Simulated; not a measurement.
# Al4I2La4, a composed functional +U: a self-consistent calculation at fixed positions

Program: an electronic-structure code (development build), plane waves with its own PAW datasets. The cell matches entry 1535086 of the Crystallography Open Database, at 1.011 times its volume per atom.

## Input

Lengths are in Å, energies in eV and positions fractional. Keys for the starting density, mixing and convergence are left out.

```yaml
crystal:
  lattice:
    - [4.388331, 0.0, 0.0]
    - [-2.194165, 3.800406, 0.0]
    - [0.0, 0.0, 17.671569]
  atoms:
    - { symbol: Al, position: [0.6667, 0.3333, 0.006] }
    - { symbol: Al, position: [0.3334, 0.6667, 0.506] }
    - { symbol: Al, position: [0.6667, 0.3333, 0.494] }
    - { symbol: Al, position: [0.3333, 0.6666, 0.994] }
    - { symbol: I, position: [0.3333, 0.6667, 0.25] }
    - { symbol: I, position: [0.6666, 0.3333, 0.75] }
    - { symbol: La, position: [0.0, 0.0, 0.11982] }
    - { symbol: La, position: [0.0, 0.0, 0.61982] }
    - { symbol: La, position: [0.0, 0.0, 0.38018] }
    - { symbol: La, position: [0.0, 0.0, 0.88018] }
kpoints:
  mp_grid: { grid: [5, 5, 1], shift: [0.0, 0.0, 0.0] }
magnetization:
  spin_polarized: false
scf:
  occupations: { method: fermi_dirac, width: 0.0275 }
  lower_state_search: "off"
hamiltonian:
  pseudopotentials: { kind: paw }
  xc: { exchange: rpw86, correlation: pbe }
  hubbard:
    projectors: all-electron-ortho-atomic
    sites: [{ species: La, l: f, u_eff: 1.28 }]
basis:
  ecutwfc: 420
```

## Result

- Free energy: -42559.4003 eV per cell, -4255.9400 eV per atom (its zero depends on the PAW datasets)
- Energy extrapolated to zero smearing: -42559.3898 eV per cell
- Valence electrons: 90
- k-points at the start of the run: 13
- Spin: not polarised

Electrons near each atom are the smooth valence density's integral over a sphere (radii in Å: Al 1.40, I 1.40, La 1.40). The spheres may overlap, only waves up to 11 Å⁻¹ are summed, and the values aren't ionic charges.

| Atom | Electrons |
|---|---|
| Al 1 | 2.24 |
| Al 2 | 2.24 |
| Al 3 | 2.24 |
| Al 4 | 2.24 |
| I 5 | 15.15 |
| I 6 | 15.15 |
| La 7 | 8.19 |
| La 8 | 8.19 |
| La 9 | 8.19 |
| La 10 | 8.19 |

Eigenvalues of the Hubbard occupation matrices (for one spin):

- La 7 4f: 0.01 0.01 0.01 0.01 0.01 0.01 0.01
- La 8 4f: 0.01 0.01 0.01 0.01 0.01 0.01 0.01
- La 9 4f: 0.01 0.01 0.01 0.01 0.01 0.01 0.01
- La 10 4f: 0.01 0.01 0.01 0.01 0.01 0.01 0.01

Long-wave Fourier components of the smooth valence density, as its integral over the cell times exp(-iG·r), in electrons:

| h k l | d, Å | Re | Im |
|---|---|---|---|
| 0 0 2 | 8.836 | -18.7 | 0.00 |
| 0 0 4 | 4.418 | 5.81 | 0.00 |
| 1 0 0 | 3.800 | 7.87 | 0.00 |
| 0 1 0 | 3.800 | 7.88 | 0.00 |
| 1 -1 0 | 3.800 | 7.87 | 0.00 |
| 1 0 1 | 3.716 | -20.3 | -0.01 |
| 1 0 -1 | 3.716 | 20.4 | 0.01 |
| 0 1 1 | 3.716 | 20.4 | 0.00 |
| 0 1 -1 | 3.716 | -20.4 | 0.00 |
| 1 -1 1 | 3.716 | 20.4 | 0.01 |
| 1 -1 -1 | 3.716 | -20.4 | -0.01 |
| 1 0 2 | 3.491 | 10.9 | 0.00 |
| 1 0 -2 | 3.491 | 10.9 | 0.00 |
| 0 1 2 | 3.491 | 10.9 | 0.00 |

This state isn't known to be the ground state.
